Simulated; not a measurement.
# Fe2Br2O2, PBE +U: a self-consistent calculation at fixed positions

Program: an electronic-structure code (development build), plane waves with its own PAW datasets. The cell is a known structure type with other elements put in, at an estimated volume. It was generated, and needn't be a real material.

## Input

Lengths are in Å, energies in eV and positions fractional. Keys for the starting density, mixing and convergence are left out.

```yaml
crystal:
  lattice:
    - [3.89733411, 0.0, 0.0]
    - [0.0, 7.9505622, 0.0]
    - [0.0, 0.0, 3.42965422]
  symmetry: { detect: false, time_reversal: true }
  atoms:
    - { symbol: Fe, position: [0.0, 0.097, 0.5], spin: 4.0 }
    - { symbol: Fe, position: [0.5, 0.903, 0.0], spin: 4.0 }
    - { symbol: Br, position: [0.0, 0.305, 0.0] }
    - { symbol: Br, position: [0.5, 0.695, 0.5] }
    - { symbol: O, position: [0.0, 0.917, 0.0] }
    - { symbol: O, position: [0.5, 0.083, 0.5] }
kpoints:
  mp_grid: { grid: [5, 3, 5], shift: [0.0, 0.5, 0.5] }
magnetization:
  spin_polarized: true
  magnetic_field: 6.61
scf:
  occupations: { method: fermi_dirac, width: 0.0108 }
  lower_state_search: standard
hamiltonian:
  pseudopotentials: { kind: paw }
  xc: pbe
  hubbard:
    projectors: all-electron-ortho-atomic
    sites: [{ species: Fe, l: d, u_eff: 2.88 }]
basis:
  ecutwfc: 420
```

## Result

- Free energy: -15658.7612 eV per cell, -2609.7935 eV per atom (its zero depends on the PAW datasets)
- Energy extrapolated to zero smearing: -15658.7612 eV per cell
- Valence electrons: 58
- k-points at the start of the run: 38
- Spin: collinear
- Total spin moment of the cell: about 0.0 μB

Electrons near each atom are the smooth valence density's integral over a sphere (radii in Å: Fe 1.40, Br 1.40, O 0.95). The spheres may overlap, only waves up to 11 Å⁻¹ are summed, and the values aren't ionic charges. The spin moments are the program's own, from other spheres that don't overlap.

| Atom | Electrons | Spin moment, μB |
|---|---|---|
| Fe 1 | 15.66 | -3.70 |
| Fe 2 | 15.66 | 3.70 |
| Br 3 | 6.20 | -0.21 |
| Br 4 | 6.20 | 0.21 |
| O 5 | 5.68 | 0.06 |
| O 6 | 5.68 | -0.06 |

Long-wave Fourier components of the smooth valence density, as its integral over the cell times exp(-iG·r), in electrons:

| h k l | d, Å | Re | Im |
|---|---|---|---|
| 0 1 0 | 7.951 | 30.3 | 0.00 |
| 0 2 0 | 3.975 | 7.26 | 0.00 |
| 1 1 0 | 3.499 | 0.00 | -15.7 |
| 1 -1 0 | 3.499 | 0.00 | 15.7 |
| 0 1 1 | 3.149 | 0.00 | 11.8 |
| 0 1 -1 | 3.149 | 0.00 | 11.8 |
| 1 2 0 | 2.783 | 0.00 | -9.80 |
| 1 -2 0 | 2.783 | 0.00 | 9.80 |
| 0 3 0 | 2.650 | -1.58 | 0.00 |
| 0 2 1 | 2.597 | 0.00 | 28.9 |
| 0 2 -1 | 2.597 | 0.00 | 28.9 |
| 1 0 1 | 2.575 | -8.29 | 0.00 |
| 1 0 -1 | 2.575 | -8.29 | 0.00 |
| 1 1 1 | 2.450 | -10.7 | 0.00 |

This state isn't known to be the ground state.
